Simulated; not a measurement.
# PdMn3N, HSE06: a self-consistent calculation at fixed positions

Program: an electronic-structure code (development build), plane waves with its own PAW datasets. The cell matches entry 1009045 of the Crystallography Open Database, at 1.037 times its volume per atom.

## Input

Lengths are in Å, energies in eV and positions fractional. Keys for the starting density, mixing and convergence are left out.

```yaml
crystal:
  lattice:
    - [4.02709538, 0.0, 0.0]
    - [0.0, 4.02709538, 0.0]
    - [0.0, 0.0, 4.02709538]
  atoms:
    - { symbol: Pd, position: [0.0, 0.0, 0.0], spin: 1.0 }
    - { symbol: Mn, position: [0.0, 0.5, 0.5], spin: 4.5 }
    - { symbol: Mn, position: [0.5, 0.0, 0.5], spin: 4.5 }
    - { symbol: Mn, position: [0.5, 0.5, 0.0], spin: 4.5 }
    - { symbol: "N", position: [0.5, 0.5, 0.5] }
kpoints:
  mp_grid: { grid: [5, 5, 5], shift: [0, 0, 0] }
magnetization:
  spin_polarized: true
scf:
  occupations: { method: cold, width: 0.2203 }
hamiltonian:
  pseudopotentials: { kind: paw }
  xc: hse06
basis:
  ecutwfc: 420
```

## Result

- Free energy: -19055.7738 eV per cell, -3811.1548 eV per atom (its zero depends on the PAW datasets)
- Energy extrapolated to zero smearing: -19055.7716 eV per cell
- Valence electrons: 68
- k-points at the start of the run: 10
- Spin: collinear
- Total spin moment of the cell: about 4.2 μB

Electrons near each atom are the smooth valence density's integral over a sphere (radii in Å: Pd 1.40, Mn 1.40, N 1.02). The spheres may overlap, only waves up to 11 Å⁻¹ are summed, and the values aren't ionic charges. The spin moments are the program's own, from other spheres that don't overlap.

| Atom | Electrons | Spin moment, μB |
|---|---|---|
| Pd 1 | 17.41 | 0.09 |
| Mn 2 | 14.53 | -3.61 |
| Mn 3 | 14.52 | 3.64 |
| Mn 4 | 14.52 | 3.64 |
| N 5 | 5.13 | -0.04 |

Long-wave Fourier components of the smooth valence density, as its integral over the cell times exp(-iG·r), in electrons:

| h k l | d, Å | Re | Im |
|---|---|---|---|
| 0 0 1 | 4.027 | -1.93 | 0.00 |
| 0 1 0 | 4.027 | -1.93 | 0.00 |
| 1 0 0 | 4.027 | -1.89 | 0.00 |
| 0 1 1 | 2.848 | 4.46 | 0.00 |
| 0 1 -1 | 2.848 | 4.46 | 0.00 |
| 1 0 1 | 2.848 | 4.47 | 0.00 |
| 1 0 -1 | 2.848 | 4.47 | 0.00 |
| 1 1 0 | 2.848 | 4.47 | 0.00 |
| 1 -1 0 | 2.848 | 4.47 | 0.00 |
| 1 1 1 | 2.325 | 32.2 | 0.00 |
| 1 1 -1 | 2.325 | 32.2 | 0.00 |
| 1 -1 1 | 2.325 | 32.2 | 0.00 |
| 1 -1 -1 | 2.325 | 32.2 | 0.00 |
| 0 0 2 | 2.014 | 32.4 | 0.00 |

This state isn't known to be the ground state.
